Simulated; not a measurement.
# Ru2, r2SCAN: a self-consistent calculation at fixed positions

Program: an electronic-structure code (development build), plane waves with its own PAW datasets. The cell is strained, with displaced atoms. It was generated, and needn't be a real material.

## Input

Lengths are in Å, energies in eV and positions fractional. Keys for the starting density, mixing and convergence are left out.

```yaml
crystal:
  lattice:
    - [1.366079, 2.379853, -0.022031]
    - [-1.36239, 2.377723, -0.053267]
    - [0.049675, -0.069136, 4.451773]
  atoms:
    - { symbol: Ru, position: [0.226309, 0.414677, 0.261863] }
    - { symbol: Ru, position: [0.569288, 0.701947, 0.726863] }
kpoints:
  mp_grid: { grid: [7, 7, 4], shift: [0.5, 0.5, 0.0] }
magnetization:
  spin_polarized: false
scf:
  occupations: { method: fermi_dirac, width: 0.0656 }
  lower_state_search: "off"
hamiltonian:
  pseudopotentials: { kind: paw }
  xc: r2scan
basis:
  ecutwfc: 500
```

## Result

- Free energy: -11781.1189 eV per cell, -5890.5594 eV per atom (its zero depends on the PAW datasets)
- Energy extrapolated to zero smearing: -11781.1059 eV per cell
- Valence electrons: 32
- k-points at the start of the run: 99
- Spin: not polarised

Electrons near each atom are the smooth valence density's integral over a sphere (radii in Å: Ru 1.40). The spheres may overlap, only waves up to 11 Å⁻¹ are summed, and the values aren't ionic charges.

| Atom | Electrons |
|---|---|
| Ru 1 | 15.29 |
| Ru 2 | 15.29 |

Long-wave Fourier components of the smooth valence density, as its integral over the cell times exp(-iG·r), in electrons:

| h k l | d, Å | Re | Im |
|---|---|---|---|
| 0 0 1 | 4.449 | -2.76 | -0.10 |
| 1 1 0 | 2.378 | -5.67 | -1.61 |
| 1 0 0 | 2.368 | -5.59 | -4.18 |
| 0 1 0 | 2.364 | -8.52 | 3.27 |
| 0 0 2 | 2.225 | -13.1 | -0.93 |
| 1 1 -1 | 2.125 | -10.6 | -2.61 |
| 0 1 -1 | 2.119 | 9.83 | -4.18 |
| 1 0 1 | 2.094 | -7.89 | -6.35 |
| 1 0 -1 | 2.087 | 9.35 | 6.49 |
| 1 1 1 | 2.070 | 11.0 | 3.54 |
| 0 1 1 | 2.058 | -8.04 | 2.76 |
| 1 1 -2 | 1.651 | 4.56 | 0.95 |
| 0 1 -2 | 1.649 | 3.06 | -1.43 |
| 1 0 2 | 1.625 | 3.76 | 3.25 |

This state isn't known to be the ground state.
